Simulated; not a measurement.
# Cm2As2, r2SCAN +U: a self-consistent calculation at fixed positions

Program: an electronic-structure code (development build), plane waves with its own PAW datasets. The cell matches entry 1008976 of the Crystallography Open Database, at 1.029 times its volume per atom.

## Input

Lengths are in Å, energies in eV and positions fractional. Keys for the starting density, mixing and convergence are left out.

```yaml
crystal:
  lattice:
    - [2.97896826, 2.97896826, 5.95793653]
    - [5.95793653, 2.97896826, 2.97896826]
    - [2.97896826, 5.95793653, 2.97896826]
  atoms:
    - { symbol: Cm, position: [0.25, 0.25, 0.25] }
    - { symbol: Cm, position: [0.75, 0.75, 0.75] }
    - { symbol: As, position: [0.0, 0.0, 0.0] }
    - { symbol: As, position: [0.5, 0.5, 0.5] }
kpoints:
  mp_grid: { grid: [5, 5, 5], shift: [0.5, 0.5, 0.5] }
magnetization:
  spin_polarized: true
scf:
  occupations: { method: fermi_dirac }
hamiltonian:
  pseudopotentials: { kind: paw }
  xc: r2scan
  hubbard:
    projectors: all-electron-ortho-atomic
    sites: [{ species: Cm, l: f, u_eff: 2.6 }]
basis:
  ecutwfc: 500
```

## Result

- Free energy: -42134.0683 eV per cell, -10533.5171 eV per atom (its zero depends on the PAW datasets)
- Energy extrapolated to zero smearing: -42134.0620 eV per cell
- Valence electrons: 66
- k-points at the start of the run: 19
- Spin: collinear
- Total spin moment of the cell: about 14.0 μB

Electrons near each atom are the smooth valence density's integral over a sphere (radii in Å: Cm 1.40, As 1.40). The spheres may overlap, only waves up to 11 Å⁻¹ are summed, and the values aren't ionic charges. The spin moments are the program's own, from other spheres that don't overlap.

| Atom | Electrons | Spin moment, μB |
|---|---|---|
| Cm 1 | 15.26 | 6.87 |
| Cm 2 | 15.26 | 6.87 |
| As 3 | 14.32 | -0.14 |
| As 4 | 14.32 | -0.14 |

Long-wave Fourier components of the smooth valence density, as its integral over the cell times exp(-iG·r), in electrons:

| h k l | d, Å | Re | Im |
|---|---|---|---|
| 1 0 1 | 3.440 | 0.51 | 0.00 |
| 1 1 0 | 3.440 | 0.51 | 0.00 |
| 0 1 1 | 3.440 | 0.51 | 0.00 |
| 2 2 2 | 3.440 | 0.51 | 0.00 |
| 2 1 1 | 2.979 | 39.1 | 0.00 |
| 1 1 2 | 2.979 | 39.1 | 0.00 |
| 1 2 1 | 2.979 | 39.1 | 0.00 |
| 0 1 -1 | 2.106 | 27.0 | 0.00 |
| 1 0 -1 | 2.106 | 27.0 | 0.00 |
| 1 -1 0 | 2.106 | 27.0 | 0.00 |
| 2 3 3 | 2.106 | 27.0 | 0.00 |
| 3 2 3 | 2.106 | 27.0 | 0.00 |
| 3 3 2 | 2.106 | 27.0 | 0.00 |
| 0 0 2 | 1.796 | 3.67 | 0.00 |

This state isn't known to be the ground state. An open f shell has many self-consistent states, and a run often ends in a higher one.
